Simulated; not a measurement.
# Au2Ag6Na2Ge2Al2, r2SCAN: a self-consistent calculation at fixed positions

Program: an electronic-structure code (development build), plane waves with its own PAW datasets. The cell is a stack of two films. It was generated, and needn't be a real material.

## Input

Lengths are in Å, energies in eV and positions fractional. Keys for the starting density, mixing and convergence are left out.

```yaml
crystal:
  lattice:
    - [4.065761, -0.047942, 0.033118]
    - [-0.047942, 4.159339, 0.024065]
    - [0.129898, 0.094391, 16.511184]
  atoms:
    - { symbol: Au, position: [0.794527, 0.84181, 0.179621] }
    - { symbol: Au, position: [0.812765, 0.809485, 0.449155] }
    - { symbol: Ag, position: [0.320413, 0.321135, 0.186488] }
    - { symbol: Ag, position: [0.303826, 0.339787, 0.446167] }
    - { symbol: Ag, position: [0.79424, 0.384969, 0.065444] }
    - { symbol: Ag, position: [0.762283, 0.348429, 0.318086] }
    - { symbol: Ag, position: [0.310178, 0.8479, 0.051757] }
    - { symbol: Ag, position: [0.341441, 0.794035, 0.308065] }
    - { symbol: Na, position: [0.12822, 0.251445, 0.761477] }
    - { symbol: Na, position: [0.654874, 0.816341, 0.661999] }
    - { symbol: Ge, position: [0.134357, 0.278909, 0.58358] }
    - { symbol: Ge, position: [0.670842, 0.780856, 0.848428] }
    - { symbol: Al, position: [0.595849, 0.285912, 0.948551] }
    - { symbol: Al, position: [0.125236, 0.809179, 0.925688] }
kpoints:
  mp_grid: { grid: [5, 4, 1], shift: [0.0, 0.0, 0.0] }
magnetization:
  spin_polarized: false
scf:
  occupations: { method: fermi_dirac }
  lower_state_search: "off"
hamiltonian:
  pseudopotentials: { kind: paw }
  xc: r2scan
basis:
  ecutwfc: 500
```

## Result

- Free energy: -84611.7748 eV per cell, -6043.6982 eV per atom (its zero depends on the PAW datasets)
- Energy extrapolated to zero smearing: -84611.6990 eV per cell
- Valence electrons: 204
- k-points at the start of the run: 11
- Spin: not polarised

Electrons near each atom are the smooth valence density's integral over a sphere (radii in Å: Au 1.40, Ag 1.40, Na 1.40, Ge 1.40, Al 1.40). The spheres may overlap, only waves up to 11 Å⁻¹ are summed, and the values aren't ionic charges.

| Atom | Electrons |
|---|---|
| Au 1 | 17.89 |
| Au 2 | 17.73 |
| Ag 3 | 18.11 |
| Ag 4 | 18.14 |
| Ag 5 | 18.33 |
| Ag 6 | 18.09 |
| Ag 7 | 18.29 |
| Ag 8 | 18.10 |
| Na 9 | 8.25 |
| Na 10 | 8.28 |
| Ge 11 | 12.70 |
| Ge 12 | 13.17 |
| Al 13 | 2.42 |
| Al 14 | 2.49 |

Long-wave Fourier components of the smooth valence density, as its integral over the cell times exp(-iG·r), in electrons:

| h k l | d, Å | Re | Im |
|---|---|---|---|
| 0 0 1 | 16.509 | -2.40 | -57.4 |
| 0 0 2 | 8.254 | -0.70 | -5.16 |
| 0 0 3 | 5.503 | -8.12 | -22.5 |
| 0 1 0 | 4.158 | -5.30 | 3.47 |
| 0 0 4 | 4.127 | -5.11 | -12.0 |
| 1 0 0 | 4.064 | -7.43 | 4.58 |
| 0 1 1 | 4.044 | 3.79 | 22.3 |
| 0 1 -1 | 4.021 | 6.25 | 4.20 |
| 1 0 1 | 3.962 | -8.41 | 18.7 |
| 1 0 -1 | 3.932 | -6.55 | -1.02 |
| 0 1 2 | 3.731 | -16.7 | -4.80 |
| 0 1 -2 | 3.696 | 9.76 | 0.73 |
| 1 0 2 | 3.670 | -0.74 | -15.0 |
| 1 0 -2 | 3.623 | 16.4 | 3.09 |

This state isn't known to be the ground state.
